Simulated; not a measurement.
# In4H2, PBE: a self-consistent calculation at fixed positions

Program: an electronic-structure code (development build), plane waves with its own PAW datasets. The cell is a known structure type with other elements put in, at an estimated volume. It was generated, and needn't be a real material.

## Input

Lengths are in Å, energies in eV and positions fractional. Keys for the starting density, mixing and convergence are left out.

```yaml
crystal:
  lattice:
    - [0.0, 3.8872, 3.8872]
    - [3.8872, 0.0, 3.8872]
    - [3.8872, 3.8872, 0.0]
  atoms:
    - { symbol: In, position: [0.625, 0.625, 0.625] }
    - { symbol: In, position: [0.125, 0.625, 0.625] }
    - { symbol: In, position: [0.625, 0.625, 0.125] }
    - { symbol: In, position: [0.625, 0.125, 0.625] }
    - { symbol: H, position: [0.0, 0.0, 0.0] }
    - { symbol: H, position: [0.25, 0.25, 0.25] }
kpoints:
  mp_grid: { grid: [4, 4, 4], shift: [0.0, 0.0, 0.0] }
magnetization:
  spin_polarized: false
scf:
  occupations: { method: fermi_dirac }
  lower_state_search: "off"
hamiltonian:
  pseudopotentials: { kind: paw }
  xc: pbe
basis:
  ecutwfc: 420
```

## Result

- Free energy: -22416.4830 eV per cell, -3736.0805 eV per atom (its zero depends on the PAW datasets)
- Energy extrapolated to zero smearing: -22416.4229 eV per cell
- Valence electrons: 54
- k-points at the start of the run: 8
- Spin: not polarised

Electrons near each atom are the smooth valence density's integral over a sphere (radii in Å: In 1.40, H 0.66). The spheres may overlap, only waves up to 11 Å⁻¹ are summed, and the values aren't ionic charges.

| Atom | Electrons |
|---|---|
| In 1 | 11.67 |
| In 2 | 11.67 |
| In 3 | 11.67 |
| In 4 | 11.67 |
| H 5 | 0.50 |
| H 6 | 0.50 |

Long-wave Fourier components of the smooth valence density, as its integral over the cell times exp(-iG·r), in electrons:

| h k l | d, Å | Re | Im |
|---|---|---|---|
| 0 0 1 | 4.489 | -13.0 | 13.0 |
| 0 1 0 | 4.489 | -13.0 | 13.0 |
| 1 0 0 | 4.489 | -13.0 | 13.0 |
| 1 1 1 | 4.489 | -13.0 | -13.0 |
| 0 1 -1 | 2.749 | 1.41 | 0.00 |
| 1 0 -1 | 2.749 | 1.41 | 0.00 |
| 1 1 2 | 2.749 | 1.41 | 0.00 |
| 1 2 1 | 2.749 | 1.41 | 0.00 |
| 1 -1 0 | 2.749 | 1.41 | 0.00 |
| 2 1 1 | 2.749 | 1.41 | 0.00 |
| 0 1 2 | 2.344 | 8.70 | 8.70 |
| 0 2 1 | 2.344 | 8.70 | 8.70 |
| 1 0 2 | 2.344 | 8.70 | 8.70 |
| 1 1 -1 | 2.344 | 8.70 | -8.70 |

This state isn't known to be the ground state.
